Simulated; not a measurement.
# O4Li2Ti2, PBE +U with spin-orbit coupling: a self-consistent calculation at fixed positions

Program: an electronic-structure code (development build), plane waves with its own PAW datasets. The cell is a known structure type with other elements put in, at an estimated volume. It was generated, and needn't be a real material.

## Input

Lengths are in Å, energies in eV and positions fractional. Keys for the starting density, mixing and convergence are left out.

```yaml
crystal:
  lattice:
    - [5.914818, 0.0, 0.0]
    - [-1.478705, 2.561192, 0.0]
    - [0.0, -1.707458, 4.903907]
  atoms:
    - { symbol: O, position: [0.1208, 0.4832, 0.7248] }
    - { symbol: O, position: [0.6208, 0.4832, 0.7248] }
    - { symbol: O, position: [0.3792, 0.5168, 0.2752] }
    - { symbol: O, position: [0.8792, 0.5168, 0.2752] }
    - { symbol: Li, position: [0.0, 0.0, 0.0] }
    - { symbol: Li, position: [0.5, 0.0, 0.0] }
    - { symbol: Ti, position: [0.25, 0.0, 0.5], spin: 1, spin_axis: [1.0, 0.0, 0.0] }
    - { symbol: Ti, position: [0.75, 0.0, 0.5], spin: 1, spin_axis: [1.0, 0.0, 0.0] }
kpoints:
  mp_grid: { grid: [4, 7, 4], shift: [0.0, 0.5, 0.0] }
magnetization:
  noncollinear: true
  spin_orbit: true
scf:
  occupations: { method: gaussian, width: 0.0741 }
hamiltonian:
  pseudopotentials: { kind: paw_fr }
  xc: pbe
  hubbard:
    projectors: all-electron-ortho-atomic
    sites: [{ species: Ti, l: d, u: 3.55, j: 0.87 }]
basis:
  ecutwfc: 420
```

## Result

- Free energy: -7685.3819 eV per cell, -960.6727 eV per atom (its zero depends on the PAW datasets)
- Energy extrapolated to zero smearing: -7685.3819 eV per cell
- Valence electrons: 54
- k-points at the start of the run: 112 (the crystal's symmetry wasn't imposed)
- Spin: spinor wavefunctions
- Total spin moment of the cell: about (0.0, 0.0, 0.0) μB

Electrons near each atom are the smooth valence density's integral over a sphere (radii in Å: O 0.95, Li 1.40, Ti 1.40). The spheres may overlap, only waves up to 11 Å⁻¹ are summed, and the values aren't ionic charges. The spin moments are the program's own, under a smooth weight round each atom that overlaps its neighbours', so an atom can show some of a neighbour's spin and they needn't add up to the total.

| Atom | Electrons | Spin moment (x, y, z), μB |
|---|---|---|
| O 1 | 5.79 | 0.02, -0.01, 0.04 |
| O 2 | 5.79 | -0.02, 0.01, -0.04 |
| O 3 | 5.79 | 0.02, -0.01, 0.04 |
| O 4 | 5.79 | -0.02, 0.01, -0.04 |
| Li 5 | 3.16 | 0.00, 0.00, 0.00 |
| Li 6 | 3.16 | 0.00, 0.00, 0.00 |
| Ti 7 | 11.73 | 0.02, 0.00, -0.01 |
| Ti 8 | 11.73 | -0.02, 0.00, 0.01 |

Eigenvalues of the Hubbard occupation matrices (spin and orbital together):

- Ti 7 3d: 0.08 0.11 0.12 0.13 0.14 0.22 0.23 0.23 0.23 0.95
- Ti 8 3d: 0.08 0.11 0.12 0.13 0.14 0.22 0.23 0.23 0.23 0.95

Long-wave Fourier components of the smooth valence density, as its integral over the cell times exp(-iG·r), in electrons:

| h k l | d, Å | Re | Im |
|---|---|---|---|
| 0 0 1 | 4.904 | -17.8 | 0.00 |
| 2 -1 0 | 2.523 | -8.31 | 0.00 |
| 0 1 -1 | 2.523 | -8.36 | 0.00 |
| 2 0 0 | 2.523 | -8.31 | 0.00 |
| 0 0 2 | 2.452 | 0.84 | 0.00 |
| 0 1 0 | 2.419 | 0.23 | 0.00 |
| 2 -1 1 | 2.419 | 0.12 | 0.00 |
| 2 0 -1 | 2.419 | 0.13 | 0.00 |
| 2 -1 -1 | 2.102 | 26.2 | 0.00 |
| 2 0 1 | 2.102 | 26.2 | 0.00 |
| 0 1 -2 | 2.102 | 26.2 | 0.00 |
| 0 1 1 | 1.932 | -3.37 | 0.00 |
| 2 -1 2 | 1.932 | -3.19 | 0.00 |
| 2 0 -2 | 1.932 | -3.19 | 0.00 |

This state isn't known to be the ground state.
